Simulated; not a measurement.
# IrCe2In8, r2SCAN: a self-consistent calculation at fixed positions

Program: an electronic-structure code (development build), plane waves with its own PAW datasets. The cell is a slab in vacuum. It was generated, and needn't be a real material.

## Input

Lengths are in Å, energies in eV and positions fractional. Keys for the starting density, mixing and convergence are left out.

```yaml
crystal:
  lattice:
    - [4.707041, 0.0, 0.0]
    - [-0.019357, -4.689236, 0.0]
    - [0.0, 0.0, 22.835555]
  atoms:
    - { symbol: Ir, position: [0.995904, 0.016664, 0.42031] }
    - { symbol: Ce, position: [0.98058, 0.016592, 0.049468] }
    - { symbol: Ce, position: [0.982274, 0.968452, 0.261169] }
    - { symbol: In, position: [0.99586, 0.488488, 0.155208] }
    - { symbol: In, position: [0.519791, 0.989919, 0.153948] }
    - { symbol: In, position: [0.483457, 0.990347, 0.49189] }
    - { symbol: In, position: [0.009893, 0.466865, 0.484377] }
    - { symbol: In, position: [0.510889, 0.994275, 0.356337] }
    - { symbol: In, position: [0.999978, 0.455514, 0.360978] }
    - { symbol: In, position: [0.502657, 0.500213, 0.051477] }
    - { symbol: In, position: [0.507219, 0.486927, 0.258222] }
kpoints:
  mp_grid: { grid: [4, 4, 1], shift: [0.5, 0.5, 0.0] }
magnetization:
  spin_polarized: false
scf:
  occupations: { method: fermi_dirac }
  lower_state_search: standard
hamiltonian:
  pseudopotentials: { kind: paw }
  xc: r2scan
basis:
  ecutwfc: 500
```

## Result

- Free energy: -70024.6164 eV per cell, -6365.8742 eV per atom (its zero depends on the PAW datasets)
- Energy extrapolated to zero smearing: -70024.3572 eV per cell
- Valence electrons: 145
- k-points at the start of the run: 8
- Spin: not polarised

Electrons near each atom are the smooth valence density's integral over a sphere (radii in Å: Ir 1.40, Ce 1.40, In 1.40). The spheres may overlap, only waves up to 11 Å⁻¹ are summed, and the values aren't ionic charges.

| Atom | Electrons |
|---|---|
| Ir 1 | 16.11 |
| Ce 2 | 9.27 |
| Ce 3 | 9.33 |
| In 4 | 11.45 |
| In 5 | 11.45 |
| In 6 | 11.35 |
| In 7 | 11.46 |
| In 8 | 11.54 |
| In 9 | 11.66 |
| In 10 | 11.47 |
| In 11 | 11.48 |

Long-wave Fourier components of the smooth valence density, as its integral over the cell times exp(-iG·r), in electrons:

| h k l | d, Å | Re | Im |
|---|---|---|---|
| 0 0 1 | 22.836 | -20.2 | -83.4 |
| 0 0 2 | 11.418 | 14.8 | 7.40 |
| 0 0 3 | 7.612 | -9.42 | -33.3 |
| 0 0 4 | 5.709 | 3.58 | 1.90 |
| 1 0 0 | 4.707 | 8.82 | 3.35 |
| 0 1 0 | 4.689 | 9.09 | -5.48 |
| 1 0 1 | 4.610 | -11.2 | -0.96 |
| 1 0 -1 | 4.610 | -18.2 | 6.45 |
| 0 1 1 | 4.593 | -16.8 | 0.23 |
| 0 1 -1 | 4.593 | -12.2 | 6.53 |
| 0 0 5 | 4.567 | -5.13 | -10.9 |
| 1 0 2 | 4.352 | 8.88 | 11.2 |
| 1 0 -2 | 4.352 | 6.63 | -16.3 |
| 0 1 2 | 4.338 | 10.5 | 9.03 |

This state isn't known to be the ground state.
